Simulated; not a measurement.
# N4Th3, r2SCAN: a self-consistent calculation at fixed positions

Program: an electronic-structure code (development build), plane waves with its own PAW datasets. The cell is disordered. It was generated, and needn't be a real material.

## Input

Lengths are in Å, energies in eV and positions fractional. Keys for the starting density, mixing and convergence are left out.

```yaml
crystal:
  lattice:
    - [4.674534, 0.302224, 0.304604]
    - [-0.080358, 5.297261, -0.252338]
    - [0.317579, 0.376727, 5.460712]
  atoms:
    - { symbol: "N", position: [0.284387, 0.704509, 0.224354] }
    - { symbol: "N", position: [0.978176, 0.597059, 0.096367] }
    - { symbol: Th, position: [0.224804, 0.125932, 0.616544] }
    - { symbol: Th, position: [0.810452, 0.084973, 0.160153] }
    - { symbol: Th, position: [0.69483, 0.590557, 0.535447] }
    - { symbol: "N", position: [0.497925, 0.403535, 0.950851] }
    - { symbol: "N", position: [0.30638, 0.738861, 0.898693] }
kpoints:
  mp_grid: { grid: [4, 4, 4], shift: [0.0, 0.5, 0.0] }
magnetization:
  spin_polarized: false
scf:
  occupations: { method: fermi_dirac }
  lower_state_search: "off"
hamiltonian:
  pseudopotentials: { kind: paw }
  xc: r2scan
basis:
  ecutwfc: 500
```

## Result

- Free energy: -41266.2631 eV per cell, -5895.1804 eV per atom (its zero depends on the PAW datasets)
- Energy extrapolated to zero smearing: -41266.1637 eV per cell
- Valence electrons: 56
- k-points at the start of the run: 32
- Spin: not polarised

Electrons near each atom are the smooth valence density's integral over a sphere (radii in Å: N 1.02, Th 1.40). The spheres may overlap, only waves up to 11 Å⁻¹ are summed, and the values aren't ionic charges.

| Atom | Electrons |
|---|---|
| N 1 | 4.55 |
| N 2 | 4.58 |
| Th 3 | 8.60 |
| Th 4 | 8.58 |
| Th 5 | 8.61 |
| N 6 | 4.56 |
| N 7 | 4.55 |

Long-wave Fourier components of the smooth valence density, as its integral over the cell times exp(-iG·r), in electrons:

| h k l | d, Å | Re | Im |
|---|---|---|---|
| 0 0 1 | 5.438 | 2.42 | -2.51 |
| 0 1 0 | 5.298 | -3.01 | 3.02 |
| 1 0 0 | 4.652 | -1.21 | -1.06 |
| 0 1 1 | 3.823 | 0.99 | 1.14 |
| 1 0 1 | 3.778 | 6.31 | -6.42 |
| 0 1 -1 | 3.767 | -4.90 | 2.47 |
| 1 1 0 | 3.574 | 7.08 | -2.91 |
| 1 -1 0 | 3.422 | 0.85 | -2.40 |
| 1 0 -1 | 3.334 | -4.23 | 2.99 |
| 1 1 1 | 3.145 | 14.1 | 6.87 |
| 1 -1 1 | 3.011 | -2.38 | 9.94 |
| 1 1 -1 | 2.850 | 1.28 | 11.1 |
| 1 -1 -1 | 2.793 | -11.0 | -3.17 |
| 0 0 2 | 2.719 | 3.45 | -5.94 |

This state isn't known to be the ground state.
